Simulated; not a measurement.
# NdAg2In, PBE +U with spin-orbit coupling: a self-consistent calculation at fixed positions

Program: an electronic-structure code (development build), plane waves with its own PAW datasets. The cell matches entry 1509647 of the Crystallography Open Database, at 1.028 times its volume per atom.

## Input

Lengths are in Å, energies in eV and positions fractional. Keys for the starting density, mixing and convergence are left out.

```yaml
crystal:
  lattice:
    - [0.0, 3.553944, 3.553944]
    - [3.553944, 0.0, 3.553944]
    - [3.553944, 3.553944, 0.0]
  atoms:
    - { symbol: Nd, position: [0.5, 0.5, 0.5], spin: 3, spin_axis: [0.70711, 0.70711, 0.0] }
    - { symbol: Ag, position: [0.25, 0.25, 0.25] }
    - { symbol: Ag, position: [0.75, 0.75, 0.75] }
    - { symbol: In, position: [0.0, 0.0, 0.0] }
kpoints:
  mp_grid: { grid: [5, 5, 5], shift: [0.0, 0.0, 0.0] }
magnetization:
  noncollinear: true
  spin_orbit: true
scf:
  occupations: { method: fermi_dirac }
hamiltonian:
  pseudopotentials: { kind: paw_fr }
  xc: pbe
  hubbard:
    projectors: all-electron-ortho-atomic
    sites: [{ species: Nd, l: f, u_eff: 3.46 }]
basis:
  ecutwfc: 420
```

## Result

- Free energy: -28124.5374 eV per cell, -7031.1344 eV per atom (its zero depends on the PAW datasets)
- Energy extrapolated to zero smearing: -28124.5022 eV per cell
- Valence electrons: 65
- k-points at the start of the run: 27
- Spin: spinor wavefunctions
- Total spin moment of the cell: about (2.1, 2.1, 0.0) μB

Electrons near each atom are the smooth valence density's integral over a sphere (radii in Å: Nd 1.40, Ag 1.40, In 1.40). The spheres may overlap, only waves up to 11 Å⁻¹ are summed, and the values aren't ionic charges. The spin moments are the program's own, under a smooth weight round each atom that overlaps its neighbours', so an atom can show some of a neighbour's spin and they needn't add up to the total.

| Atom | Electrons | Spin moment (x, y, z), μB |
|---|---|---|
| Nd 1 | 11.48 | 1.94, 1.94, 0.00 |
| Ag 2 | 18.09 | 0.00, 0.00, 0.00 |
| Ag 3 | 18.09 | 0.00, 0.00, 0.00 |
| In 4 | 11.43 | 0.00, 0.00, 0.00 |

Eigenvalues of the Hubbard occupation matrices (spin and orbital together):

- Nd 1 4f: 0.01 0.01 0.01 0.01 0.01 0.01 0.01 0.02 0.02 0.02 0.04 0.99 0.99 0.99

Long-wave Fourier components of the smooth valence density, as its integral over the cell times exp(-iG·r), in electrons:

| h k l | d, Å | Re | Im |
|---|---|---|---|
| 0 0 1 | 4.104 | 0.57 | 0.00 |
| 0 1 0 | 4.104 | 0.57 | 0.00 |
| 1 0 0 | 4.104 | 0.57 | 0.00 |
| 1 1 1 | 4.104 | 0.57 | 0.00 |
| 0 1 1 | 3.554 | -11.7 | 0.00 |
| 1 0 1 | 3.554 | -11.7 | 0.00 |
| 1 1 0 | 3.554 | -11.7 | 0.00 |
| 0 1 -1 | 2.513 | 33.0 | 0.00 |
| 1 0 -1 | 2.513 | 33.0 | 0.00 |
| 1 1 2 | 2.513 | 33.0 | 0.00 |
| 1 2 1 | 2.513 | 33.0 | 0.00 |
| 1 -1 0 | 2.513 | 33.0 | 0.00 |
| 2 1 1 | 2.513 | 33.0 | 0.00 |
| 0 1 2 | 2.143 | 1.47 | 0.00 |

This state isn't known to be the ground state. An open f shell has many self-consistent states, and a run often ends in a higher one.
